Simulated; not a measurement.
# LiNiDy2O5, PBE +U: a self-consistent calculation at fixed positions

Program: an electronic-structure code (development build), plane waves with its own PAW datasets. The cell is a known structure type with other elements put in, then strained and with its atoms displaced. It was generated, and needn't be a real material.

## Input

Lengths are in Å, energies in eV and positions fractional. Keys for the starting density, mixing and convergence are left out.

```yaml
crystal:
  lattice:
    - [0.178431, 5.478559, -0.073817]
    - [3.590156, 0.116534, 0.005577]
    - [1.875904, 2.870074, -5.170598]
  atoms:
    - { symbol: Li, position: [0.000919, 0.004748, 0.996384] }
    - { symbol: Ni, position: [0.49903, 0.492233, 0.004128], spin: 2.0 }
    - { symbol: Dy, position: [0.705888, 0.192949, 0.59422], spin: 5.0 }
    - { symbol: Dy, position: [0.301209, 0.809183, 0.403957], spin: 5.0 }
    - { symbol: O, position: [0.106873, 0.349473, 0.30056] }
    - { symbol: O, position: [0.585439, 0.347995, 0.295845] }
    - { symbol: O, position: [0.888023, 0.649704, 0.697894] }
    - { symbol: O, position: [0.404633, 0.661827, 0.700626] }
    - { symbol: O, position: [0.501947, 0.990827, 0.004533] }
kpoints:
  mp_grid: { grid: [4, 5, 4], shift: [0.0, 0.5, 0.0] }
magnetization:
  spin_polarized: true
scf:
  occupations: { method: fermi_dirac }
hamiltonian:
  pseudopotentials: { kind: paw }
  xc: pbe
  hubbard:
    projectors: atomic
    sites:
      - { species: Dy, l: f, u_eff: 4.87 }
      - { species: Ni, l: d, u_eff: 6.46 }
basis:
  ecutwfc: 420
```

## Result

- Free energy: -30094.7896 eV per cell, -3343.8655 eV per atom (its zero depends on the PAW datasets)
- Energy extrapolated to zero smearing: -30094.7634 eV per cell
- Valence electrons: 91
- k-points at the start of the run: 42
- Spin: collinear
- Total spin moment of the cell: about 9.0 μB

Electrons near each atom are the smooth valence density's integral over a sphere (radii in Å: Li 1.40, Ni 1.38, Dy 1.40, O 0.95). The spheres may overlap, only waves up to 11 Å⁻¹ are summed, and the values aren't ionic charges. The spin moments are the program's own, from other spheres that don't overlap.

| Atom | Electrons | Spin moment, μB |
|---|---|---|
| Li 1 | 2.28 | 0.00 |
| Ni 2 | 18.85 | -1.17 |
| Dy 3 | 18.40 | 4.87 |
| Dy 4 | 18.48 | 4.89 |
| O 5 | 5.78 | 0.02 |
| O 6 | 5.76 | 0.01 |
| O 7 | 5.77 | 0.03 |
| O 8 | 5.74 | 0.02 |
| O 9 | 5.94 | 0.07 |

Long-wave Fourier components of the smooth valence density, as its integral over the cell times exp(-iG·r), in electrons:

| h k l | d, Å | Re | Im |
|---|---|---|---|
| 0 0 1 | 5.135 | -10.3 | -0.72 |
| 1 0 1 | 4.883 | -29.5 | 0.90 |
| 1 0 0 | 4.772 | -29.2 | 0.01 |
| 0 1 0 | 3.389 | -8.81 | -0.38 |
| 0 1 1 | 3.380 | -13.0 | -0.13 |
| 1 1 1 | 3.091 | -13.2 | 0.92 |
| 1 0 2 | 2.938 | 4.85 | 0.92 |
| 1 -1 0 | 2.912 | -13.4 | 0.17 |
| 1 0 -1 | 2.866 | 4.08 | -1.08 |
| 2 0 1 | 2.734 | 25.3 | -2.23 |
| 1 1 2 | 2.662 | 29.5 | -0.20 |
| 1 1 0 | 2.635 | 27.5 | -0.22 |
| 0 0 2 | 2.567 | 13.1 | -0.92 |
| 1 -1 1 | 2.554 | 27.2 | -0.97 |

This state isn't known to be the ground state. An open f shell has many self-consistent states, and a run often ends in a higher one.
